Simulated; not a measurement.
# Rb2NaCrF6, PBE: a self-consistent calculation at fixed positions

Program: an electronic-structure code (development build), plane waves with its own PAW datasets. The cell is strained, with displaced atoms. It was generated, and needn't be a real material.

## Input

Lengths are in Å, energies in eV and positions fractional. Keys for the starting density, mixing and convergence are left out.

```yaml
crystal:
  lattice:
    - [-0.058661, 4.369667, 4.204364]
    - [4.273266, -0.023517, 4.16922]
    - [4.276283, 4.33754, -0.026535]
  atoms:
    - { symbol: Rb, position: [0.263469, 0.25399, 0.23176] }
    - { symbol: Rb, position: [0.734324, 0.759025, 0.750182] }
    - { symbol: Na, position: [0.510736, 0.468484, 0.496144] }
    - { symbol: Cr, position: [0.020389, 0.030571, 0.970537] }
    - { symbol: F, position: [0.760845, 0.243203, 0.211622] }
    - { symbol: F, position: [0.23872, 0.771576, 0.212065] }
    - { symbol: F, position: [0.222169, 0.763154, 0.75364] }
    - { symbol: F, position: [0.75128, 0.213478, 0.778867] }
    - { symbol: F, position: [0.213008, 0.223418, 0.78362] }
    - { symbol: F, position: [0.750572, 0.758644, 0.233006] }
kpoints:
  mp_grid: { grid: [4, 4, 4], shift: [0.0, 0.5, 0.0] }
magnetization:
  spin_polarized: false
scf:
  occupations: { method: fermi_dirac, width: 0.074 }
  lower_state_search: "off"
hamiltonian:
  pseudopotentials: { kind: paw }
  xc: pbe
basis:
  ecutwfc: 420
```

## Result

- Free energy: -16257.1125 eV per cell, -1625.7112 eV per atom (its zero depends on the PAW datasets)
- Energy extrapolated to zero smearing: -16256.9686 eV per cell
- Valence electrons: 83
- k-points at the start of the run: 32
- Spin: not polarised

Electrons near each atom are the smooth valence density's integral over a sphere (radii in Å: Rb 1.40, Na 1.40, Cr 1.40, F 0.96). The spheres may overlap, only waves up to 11 Å⁻¹ are summed, and the values aren't ionic charges.

| Atom | Electrons |
|---|---|
| Rb 1 | 7.46 |
| Rb 2 | 7.46 |
| Na 3 | 8.42 |
| Cr 4 | 14.47 |
| F 5 | 6.71 |
| F 6 | 6.69 |
| F 7 | 6.67 |
| F 8 | 6.69 |
| F 9 | 6.85 |
| F 10 | 6.67 |

Long-wave Fourier components of the smooth valence density, as the integral over the cell of the density times exp(-iG·r), in electrons:

| h k l | d, Å | Re | Im |
|---|---|---|---|
| 1 0 0 | 5.000 | 6.16 | -0.52 |
| 0 0 1 | 4.952 | 10.8 | 1.98 |
| 0 1 0 | 4.944 | 8.56 | -3.33 |
| 1 1 1 | 4.910 | 6.68 | -2.17 |
| 1 0 1 | 4.365 | 19.5 | 1.65 |
| 0 1 1 | 4.303 | 19.3 | 1.28 |
| 1 1 0 | 4.200 | 19.1 | -2.77 |
| 1 -1 0 | 3.084 | 13.7 | -0.75 |
| 1 1 2 | 3.045 | 14.2 | -1.10 |
| 2 1 1 | 3.029 | 13.4 | -3.50 |
| 1 0 -1 | 3.028 | 13.5 | -5.05 |
| 0 1 -1 | 3.024 | 13.7 | -5.88 |
| 1 2 1 | 2.984 | 12.6 | -2.39 |
| 2 0 1 | 2.634 | 2.01 | 0.28 |

This state isn't known to be the ground state. Spin polarisation was switched off, and a magnetic state may lie much lower.
